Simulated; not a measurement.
# Ga28Cs4, r2SCAN: a self-consistent calculation at fixed positions

Program: an electronic-structure code (development build), plane waves with its own PAW datasets. The cell is strained, with displaced atoms. It was generated, and needn't be a real material.

## Input

Lengths are in Å, energies in eV and positions fractional. Keys for the starting density, mixing and convergence are left out.

```yaml
crystal:
  lattice:
    - [9.795737, 5.861403, -0.300938]
    - [-3.357501, 6.021194, 0.031405]
    - [3.022222, 1.866526, 9.724148]
  atoms:
    - { symbol: Ga, position: [0.037736, 0.506454, 0.38936] }
    - { symbol: Ga, position: [0.542425, 0.991707, 0.380525] }
    - { symbol: Ga, position: [0.468234, 0.00482, 0.621139] }
    - { symbol: Ga, position: [0.957428, 0.504112, 0.618535] }
    - { symbol: Ga, position: [0.487794, 0.275566, 0.233394] }
    - { symbol: Ga, position: [0.991494, 0.794977, 0.240225] }
    - { symbol: Ga, position: [0.492941, 0.712639, 0.234747] }
    - { symbol: Ga, position: [0.996185, 0.210998, 0.230044] }
    - { symbol: Ga, position: [0.279422, 0.502897, 0.235359] }
    - { symbol: Ga, position: [0.78278, 0.981825, 0.226039] }
    - { symbol: Ga, position: [0.997616, 0.2121, 0.774991] }
    - { symbol: Ga, position: [0.50682, 0.709309, 0.765988] }
    - { symbol: Ga, position: [0.210278, 0.00079, 0.76513] }
    - { symbol: Ga, position: [0.71147, 0.506228, 0.755936] }
    - { symbol: Ga, position: [0.005977, 0.791206, 0.758421] }
    - { symbol: Ga, position: [0.499139, 0.280105, 0.76759] }
    - { symbol: Ga, position: [0.372446, 0.805666, 0.058977] }
    - { symbol: Ga, position: [0.872464, 0.314732, 0.056267] }
    - { symbol: Ga, position: [0.384349, 0.187061, 0.049702] }
    - { symbol: Ga, position: [0.873226, 0.706542, 0.050939] }
    - { symbol: Ga, position: [0.186321, 0.011695, 0.062782] }
    - { symbol: Ga, position: [0.683233, 0.511919, 0.055166] }
    - { symbol: Ga, position: [0.115072, 0.698594, 0.94867] }
    - { symbol: Ga, position: [0.626711, 0.193061, 0.955134] }
    - { symbol: Ga, position: [0.319105, 0.498867, 0.950029] }
    - { symbol: Ga, position: [0.8098, 0.006224, 0.958303] }
    - { symbol: Ga, position: [0.115677, 0.321373, 0.957349] }
    - { symbol: Ga, position: [0.61527, 0.80454, 0.945504] }
    - { symbol: Cs, position: [0.195317, 0.995069, 0.410229] }
    - { symbol: Cs, position: [0.703327, 0.482608, 0.407083] }
    - { symbol: Cs, position: [0.299173, 0.52228, 0.579873] }
    - { symbol: Cs, position: [0.80746, 0.007851, 0.587075] }
kpoints:
  mp_grid: { grid: [2, 3, 2], shift: [0.5, 0.0, 0.5] }
magnetization:
  spin_polarized: false
scf:
  occupations: { method: fermi_dirac, width: 0.0256 }
  lower_state_search: "off"
hamiltonian:
  pseudopotentials: { kind: paw }
  xc: r2scan
basis:
  ecutwfc: 500
```

## Result

- Free energy: -128874.1835 eV per cell, -4027.3182 eV per atom (its zero depends on the PAW datasets)
- Energy extrapolated to zero smearing: -128874.1769 eV per cell
- Valence electrons: 400
- k-points at the start of the run: 6
- Spin: not polarised

Electrons near each atom are the smooth valence density's integral over a sphere (radii in Å: Ga 1.40, Cs 1.40). The spheres may overlap, only waves up to 11 Å⁻¹ are summed, and the values aren't ionic charges.

| Atom | Electrons |
|---|---|
| Ga 1 | 12.05 |
| Ga 2 | 12.00 |
| Ga 3 | 12.01 |
| Ga 4 | 12.06 |
| Ga 5 | 11.89 |
| Ga 6 | 11.88 |
| Ga 7 | 11.89 |
| Ga 8 | 11.88 |
| Ga 9 | 11.83 |
| Ga 10 | 11.95 |
| Ga 11 | 11.86 |
| Ga 12 | 11.93 |
| Ga 13 | 11.80 |
| Ga 14 | 11.85 |
| Ga 15 | 11.85 |
| Ga 16 | 11.86 |
| Ga 17 | 12.11 |
| Ga 18 | 12.08 |
| Ga 19 | 12.11 |
| Ga 20 | 12.12 |
| Ga 21 | 12.12 |
| Ga 22 | 12.15 |
| Ga 23 | 12.02 |
| Ga 24 | 12.05 |
| Ga 25 | 12.08 |
| Ga 26 | 12.21 |
| Ga 27 | 12.04 |
| Ga 28 | 12.05 |
| Cs 29 | 6.72 |
| Cs 30 | 6.70 |
| Cs 31 | 6.68 |
| Cs 32 | 6.70 |

Long-wave Fourier components of the smooth valence density, as its integral over the cell times exp(-iG·r), in electrons:

| h k l | d, Å | Re | Im |
|---|---|---|---|
| 1 0 0 | 10.822 | 0.18 | 2.26 |
| 0 0 1 | 9.814 | 92.4 | -3.67 |
| 1 0 1 | 8.792 | -3.13 | 0.79 |
| 0 1 0 | 6.891 | 2.15 | 3.41 |
| 1 0 -1 | 6.337 | -0.12 | 1.45 |
| 1 1 0 | 5.881 | -11.2 | 1.27 |
| 1 -1 0 | 5.746 | -10.4 | 0.33 |
| 0 1 1 | 5.667 | 2.34 | -4.60 |
| 0 1 -1 | 5.612 | 1.46 | -0.32 |
| 2 0 1 | 5.541 | -12.5 | 5.48 |
| 1 1 1 | 5.504 | 41.4 | 1.19 |
| 2 0 0 | 5.411 | 43.7 | 0.63 |
| 1 -1 1 | 5.346 | 46.1 | 1.87 |
| 1 0 2 | 5.123 | 3.46 | 1.52 |

This state isn't known to be the ground state.
